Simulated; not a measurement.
# Cu2Rh2S4, a composed functional: a self-consistent calculation at fixed positions

Program: an electronic-structure code (development build), plane waves with its own PAW datasets. The cell is a known structure type with other elements put in, at an estimated volume. It was generated, and needn't be a real material.

## Input

Lengths are in Å, energies in eV and positions fractional. Keys for the starting density, mixing and convergence are left out.

```yaml
crystal:
  lattice:
    - [0.0, 5.27491942, 0.0]
    - [5.27491942, 0.0, 0.0]
    - [2.63745971, 2.63745971, -5.18432027]
  atoms:
    - { symbol: Cu, position: [0.0, 0.0, 0.0] }
    - { symbol: Cu, position: [0.75, 0.25, 0.5] }
    - { symbol: Rh, position: [0.5, 0.5, 0.0] }
    - { symbol: Rh, position: [0.25, 0.75, 0.5] }
    - { symbol: S, position: [0.375, 0.395, 0.75] }
    - { symbol: S, position: [0.605, 0.125, 0.25] }
    - { symbol: S, position: [0.875, 0.855, 0.75] }
    - { symbol: S, position: [0.145, 0.625, 0.25] }
kpoints:
  mp_grid: { grid: [4, 4, 4], shift: [0.0, 0.0, 0.0] }
magnetization:
  spin_polarized: false
scf:
  occupations: { method: fermi_dirac }
  lower_state_search: "off"
hamiltonian:
  pseudopotentials: { kind: paw }
  xc: { exchange: r2scan, correlation: pbe }
basis:
  ecutwfc: 500
```

## Result

- Free energy: -29716.3048 eV per cell, -3714.5381 eV per atom (its zero depends on the PAW datasets)
- Energy extrapolated to zero smearing: -29716.2129 eV per cell
- Valence electrons: 96
- k-points at the start of the run: 13
- Spin: not polarised

Electrons near each atom are the smooth valence density's integral over a sphere (radii in Å: Cu 1.40, Rh 1.40, S 1.32). The spheres may overlap, only waves up to 11 Å⁻¹ are summed, and the values aren't ionic charges.

| Atom | Electrons |
|---|---|
| Cu 1 | 18.65 |
| Cu 2 | 18.65 |
| Rh 3 | 16.74 |
| Rh 4 | 16.74 |
| S 5 | 5.68 |
| S 6 | 5.68 |
| S 7 | 5.68 |
| S 8 | 5.68 |

Long-wave Fourier components of the smooth valence density, as its integral over the cell times exp(-iG·r), in electrons:

| h k l | d, Å | Re | Im |
|---|---|---|---|
| 0 1 0 | 4.702 | 2.25 | -2.25 |
| 0 1 1 | 4.702 | 2.25 | 2.25 |
| 1 0 0 | 4.702 | 2.25 | 2.25 |
| 1 0 1 | 4.702 | 2.25 | -2.25 |
| 1 1 0 | 3.028 | 50.7 | 10.4 |
| 1 1 2 | 3.028 | 50.7 | -10.4 |
| 1 -1 1 | 3.028 | 50.7 | 10.4 |
| 1 -1 -1 | 3.028 | 50.7 | -10.4 |
| 0 1 2 | 2.891 | 4.45 | -4.45 |
| 0 1 -1 | 2.891 | 4.45 | 4.45 |
| 1 0 2 | 2.891 | 4.45 | 4.45 |
| 1 0 -1 | 2.891 | 4.45 | -4.45 |
| 0 2 1 | 2.638 | 38.5 | 0.00 |
| 2 0 1 | 2.638 | 38.5 | 0.00 |

This state isn't known to be the ground state.
